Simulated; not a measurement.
# Sr2Ag2As2, r2SCAN: a self-consistent calculation at fixed positions

Program: an electronic-structure code (development build), plane waves with its own PAW datasets. The cell is strained, with displaced atoms. It was generated, and needn't be a real material.

## Input

Lengths are in Å, energies in eV and positions fractional. Keys for the starting density, mixing and convergence are left out.

```yaml
crystal:
  lattice:
    - [4.586912, 0.040197, -0.037911]
    - [-2.258645, 3.972737, 0.114863]
    - [-0.069402, 0.202734, 8.176031]
  atoms:
    - { symbol: Sr, position: [0.000234, 0.996498, 0.99418] }
    - { symbol: Sr, position: [0.977501, 0.968096, 0.504334] }
    - { symbol: Ag, position: [0.334188, 0.68251, 0.744262] }
    - { symbol: Ag, position: [0.686662, 0.35475, 0.245649] }
    - { symbol: As, position: [0.346483, 0.66857, 0.244647] }
    - { symbol: As, position: [0.686734, 0.353659, 0.75438] }
kpoints:
  mp_grid: { grid: [5, 5, 3], shift: [0.0, 0.0, 0.0] }
magnetization:
  spin_polarized: false
scf:
  occupations: { method: methfessel_paxton, width: 0.044 }
  lower_state_search: "off"
hamiltonian:
  pseudopotentials: { kind: paw }
  xc: r2scan
basis:
  ecutwfc: 500
```

## Result

- Free energy: -32052.6028 eV per cell, -5342.1005 eV per atom (its zero depends on the PAW datasets)
- Energy extrapolated to zero smearing: -32052.6028 eV per cell
- Valence electrons: 88
- k-points at the start of the run: 38
- Spin: not polarised

Electrons near each atom are the smooth valence density's integral over a sphere (radii in Å: Sr 1.40, Ag 1.40, As 1.40). The spheres may overlap, only waves up to 11 Å⁻¹ are summed, and the values aren't ionic charges.

| Atom | Electrons |
|---|---|
| Sr 1 | 8.02 |
| Sr 2 | 8.01 |
| Ag 3 | 18.15 |
| Ag 4 | 18.15 |
| As 5 | 14.12 |
| As 6 | 14.15 |

Long-wave Fourier components of the smooth valence density, as the integral over the cell of the density times exp(-iG·r), in electrons:

| h k l | d, Å | Re | Im |
|---|---|---|---|
| 0 0 1 | 8.168 | 0.71 | 0.53 |
| 0 0 2 | 4.084 | -41.5 | -1.94 |
| 1 0 0 | 4.007 | -12.6 | 2.95 |
| 0 1 0 | 3.989 | -16.3 | 4.07 |
| 1 -1 0 | 3.945 | -15.0 | -0.95 |
| 0 1 1 | 3.655 | -5.63 | 0.19 |
| 1 0 1 | 3.611 | 5.39 | 0.74 |
| 1 -1 -1 | 3.608 | 3.69 | 1.09 |
| 1 0 -1 | 3.584 | -5.73 | -0.77 |
| 0 1 -1 | 3.517 | 4.99 | -3.50 |
| 1 -1 1 | 3.499 | -4.07 | -2.03 |
| 0 1 2 | 2.926 | 33.7 | -0.38 |
| 1 -1 -2 | 2.895 | 30.0 | -0.91 |
| 1 0 2 | 2.874 | 27.8 | -0.17 |

This state isn't known to be the ground state.
